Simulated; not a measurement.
# Ba2Ti2O6, PBE: a self-consistent calculation at fixed positions

Program: an electronic-structure code (development build), plane waves with its own PAW datasets. The cell matches entry 9016638 of the Crystallography Open Database, at 1.031 times its volume per atom.

## Input

Lengths are in Å, energies in eV and positions fractional. Keys for the starting density, mixing and convergence are left out.

```yaml
crystal:
  lattice:
    - [-4.02831235, -2.86666442, 2.87424138]
    - [0.0, 0.0, 5.74848275]
    - [-4.02831235, 2.86666442, 2.87424138]
  atoms:
    - { symbol: Ba, position: [0.0, 0.0, 0.0] }
    - { symbol: Ba, position: [0.5, 0.5, 0.5] }
    - { symbol: Ti, position: [0.25, 0.2669, 0.25] }
    - { symbol: Ti, position: [0.75, 0.7669, 0.75] }
    - { symbol: O, position: [0.0, 0.401, 0.0] }
    - { symbol: O, position: [0.5, 0.901, 0.5] }
    - { symbol: O, position: [0.494, 0.4986, 0.006] }
    - { symbol: O, position: [0.994, 0.9986, 0.506] }
    - { symbol: O, position: [0.006, 0.4986, 0.494] }
    - { symbol: O, position: [0.506, 0.9986, 0.994] }
kpoints:
  mp_grid: { grid: [4, 4, 4], shift: [0.0, 0.0, 0.0] }
magnetization:
  spin_polarized: false
scf:
  occupations: { method: gaussian, width: 0.0829 }
hamiltonian:
  pseudopotentials: { kind: paw }
  xc: pbe
basis:
  ecutwfc: 420
```

## Result

- Free energy: -20317.2464 eV per cell, -2031.7246 eV per atom (its zero depends on the PAW datasets)
- Energy extrapolated to zero smearing: -20317.2464 eV per cell
- Valence electrons: 80
- k-points at the start of the run: 18
- Spin: not polarised

Electrons near each atom are the smooth valence density's integral over a sphere (radii in Å: Ba 1.40, Ti 1.40, O 0.95). The spheres may overlap, only waves up to 11 Å⁻¹ are summed, and the values aren't ionic charges.

| Atom | Electrons |
|---|---|
| Ba 1 | 7.50 |
| Ba 2 | 7.50 |
| Ti 3 | 11.42 |
| Ti 4 | 11.42 |
| O 5 | 5.67 |
| O 6 | 5.67 |
| O 7 | 5.67 |
| O 8 | 5.67 |
| O 9 | 5.67 |
| O 10 | 5.67 |

Long-wave Fourier components of the smooth valence density, as its integral over the cell times exp(-iG·r), in electrons:

| h k l | d, Å | Re | Im |
|---|---|---|---|
| 0 1 1 | 4.059 | -15.0 | -3.42 |
| 1 1 0 | 4.059 | -15.0 | -3.42 |
| 1 0 1 | 4.028 | -17.0 | 0.00 |
| 1 2 1 | 2.874 | 5.13 | 5.10 |
| 1 0 -1 | 2.867 | 11.4 | 0.00 |
| 1 -1 0 | 2.859 | 12.9 | 7.28 |
| 2 1 1 | 2.859 | 12.9 | -7.28 |
| 0 1 -1 | 2.859 | 12.9 | -7.28 |
| 1 1 2 | 2.859 | 12.9 | -7.28 |
| 2 2 2 | 2.340 | 9.59 | 9.79 |
| 0 2 0 | 2.340 | 9.59 | 9.79 |
| 2 0 0 | 2.336 | 14.2 | 0.00 |
| 0 0 2 | 2.336 | 14.2 | 0.00 |
| 0 2 2 | 2.030 | 25.8 | 4.11 |

This state isn't known to be the ground state.
